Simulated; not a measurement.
# Ce3GaBr3, r2SCAN: a self-consistent calculation at fixed positions

Program: an electronic-structure code (development build), plane waves with its own PAW datasets. The cell is a slab in vacuum. It was generated, and needn't be a real material.

## Input

Lengths are in Å, energies in eV and positions fractional. Keys for the starting density, mixing and convergence are left out.

```yaml
crystal:
  lattice:
    - [6.100304, 0.0, 0.0]
    - [0.416592, -8.58656, 0.0]
    - [0.0, 0.0, 16.217739]
  atoms:
    - { symbol: Ce, position: [0.005665, 0.372413, 0.063005] }
    - { symbol: Ce, position: [0.508047, 0.128182, 0.188905] }
    - { symbol: Ce, position: [0.523501, 0.631033, 0.202753] }
    - { symbol: Ga, position: [0.517158, 0.369554, 0.066917] }
    - { symbol: Br, position: [0.020642, 0.62193, 0.196363] }
    - { symbol: Br, position: [0.008472, 0.131625, 0.193022] }
    - { symbol: Br, position: [0.512825, 0.883331, 0.063651] }
kpoints:
  mp_grid: { grid: [3, 2, 1], shift: [0.0, 0.5, 0.0] }
magnetization:
  spin_polarized: false
scf:
  occupations: { method: fermi_dirac }
  lower_state_search: standard
hamiltonian:
  pseudopotentials: { kind: paw }
  xc: r2scan
basis:
  ecutwfc: 500
```

## Result

- Free energy: -31942.2115 eV per cell, -4563.1731 eV per atom (its zero depends on the PAW datasets)
- Energy extrapolated to zero smearing: -31941.7429 eV per cell
- Valence electrons: 70
- k-points at the start of the run: 3
- Spin: not polarised

Electrons near each atom are the smooth valence density's integral over a sphere (radii in Å: Ce 1.40, Ga 1.40, Br 1.40). The spheres may overlap, only waves up to 11 Å⁻¹ are summed, and the values aren't ionic charges.

| Atom | Electrons |
|---|---|
| Ce 1 | 9.28 |
| Ce 2 | 9.29 |
| Ce 3 | 9.26 |
| Ga 4 | 12.01 |
| Br 5 | 6.14 |
| Br 6 | 6.15 |
| Br 7 | 6.09 |

Long-wave Fourier components of the smooth valence density, as its integral over the cell times exp(-iG·r), in electrons:

| h k l | d, Å | Re | Im |
|---|---|---|---|
| 0 0 1 | 16.218 | 41.0 | -46.8 |
| 0 1 0 | 8.587 | -11.0 | -12.4 |
| 0 0 2 | 8.109 | -5.53 | -42.1 |
| 0 1 1 | 7.589 | -14.0 | -7.01 |
| 0 1 -1 | 7.589 | -4.42 | -16.4 |
| 1 0 0 | 6.093 | -15.5 | 2.21 |
| 0 1 2 | 5.896 | -15.5 | -1.52 |
| 0 1 -2 | 5.896 | 3.71 | -15.0 |
| 1 0 1 | 5.704 | -8.96 | 11.0 |
| 1 0 -1 | 5.704 | -11.5 | -7.91 |
| 0 0 3 | 5.406 | -15.4 | -10.0 |
| 1 1 0 | 5.087 | -1.91 | -1.73 |
| 1 0 2 | 4.871 | 0.01 | 10.3 |
| 1 0 -2 | 4.871 | -2.74 | -9.49 |

This state isn't known to be the ground state.
